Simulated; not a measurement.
# Cd2C2O6, a composed functional: a self-consistent calculation at fixed positions

Program: an electronic-structure code (development build), plane waves with its own PAW datasets. The cell is a known structure type with other elements put in, then strained and with its atoms displaced. It was generated, and needn't be a real material.

## Input

Lengths are in Å, energies in eV and positions fractional. Keys for the starting density, mixing and convergence are left out.

```yaml
crystal:
  lattice:
    - [5.304041, 0.000146, -0.000119]
    - [-2.651894, 4.593896, 0.000148]
    - [-2.652109, 1.531361, 5.798379]
  atoms:
    - { symbol: Cd, position: [0.012879, 0.980638, 0.024369] }
    - { symbol: Cd, position: [0.502632, 0.505959, 0.499761] }
    - { symbol: C, position: [0.195891, 0.739082, 0.743194] }
    - { symbol: C, position: [0.750697, 0.256262, 0.26715] }
    - { symbol: O, position: [0.524294, 0.739629, 0.74978] }
    - { symbol: O, position: [0.236006, 0.028984, 0.726873] }
    - { symbol: O, position: [0.99142, 0.506408, 0.740211] }
    - { symbol: O, position: [0.469537, 0.231448, 0.232909] }
    - { symbol: O, position: [0.756109, 0.995493, 0.249897] }
    - { symbol: O, position: [0.001444, 0.499723, 0.263167] }
kpoints:
  mp_grid: { grid: [4, 4, 3], shift: [0.0, 0.0, 0.0] }
magnetization:
  spin_polarized: false
scf:
  occupations: { method: gaussian, width: 0.0138 }
  lower_state_search: "off"
hamiltonian:
  pseudopotentials: { kind: paw }
  xc: { exchange: r2scan, correlation: pbesol }
basis:
  ecutwfc: 500
```

## Result

- Free energy: -20473.4145 eV per cell, -2047.3415 eV per atom (its zero depends on the PAW datasets)
- Energy extrapolated to zero smearing: -20473.4145 eV per cell
- Valence electrons: 84
- k-points at the start of the run: 26
- Spin: not polarised

Electrons near each atom are the smooth valence density's integral over a sphere (radii in Å: Cd 1.40, C 1.06, O 0.95). The spheres may overlap, only waves up to 11 Å⁻¹ are summed, and the values aren't ionic charges.

| Atom | Electrons |
|---|---|
| Cd 1 | 18.37 |
| Cd 2 | 18.36 |
| C 3 | 5.15 |
| C 4 | 5.03 |
| O 5 | 5.55 |
| O 6 | 5.76 |
| O 7 | 6.10 |
| O 8 | 5.84 |
| O 9 | 5.75 |
| O 10 | 5.91 |

Long-wave Fourier components of the smooth valence density, as its integral over the cell times exp(-iG·r), in electrons:

| h k l | d, Å | Re | Im |
|---|---|---|---|
| 0 0 1 | 5.798 | -1.71 | -2.65 |
| 0 1 0 | 4.442 | -0.07 | 2.08 |
| 1 0 0 | 4.441 | 1.47 | -0.80 |
| 1 -1 -1 | 4.441 | -0.07 | -2.85 |
| 0 1 1 | 4.062 | 16.8 | -2.48 |
| 1 0 -1 | 4.062 | 16.7 | 0.43 |
| 1 -1 0 | 4.062 | 19.0 | -3.83 |
| 0 1 -1 | 3.158 | 39.7 | 3.96 |
| 1 -1 -2 | 3.158 | 40.2 | 3.14 |
| 1 0 1 | 3.158 | 37.3 | -2.19 |
| 0 0 2 | 2.899 | -3.96 | -5.69 |
| 0 1 2 | 2.773 | -0.59 | -3.10 |
| 1 0 -2 | 2.773 | 0.20 | 1.90 |
| 1 -1 1 | 2.773 | 0.73 | -3.10 |

This state isn't known to be the ground state.
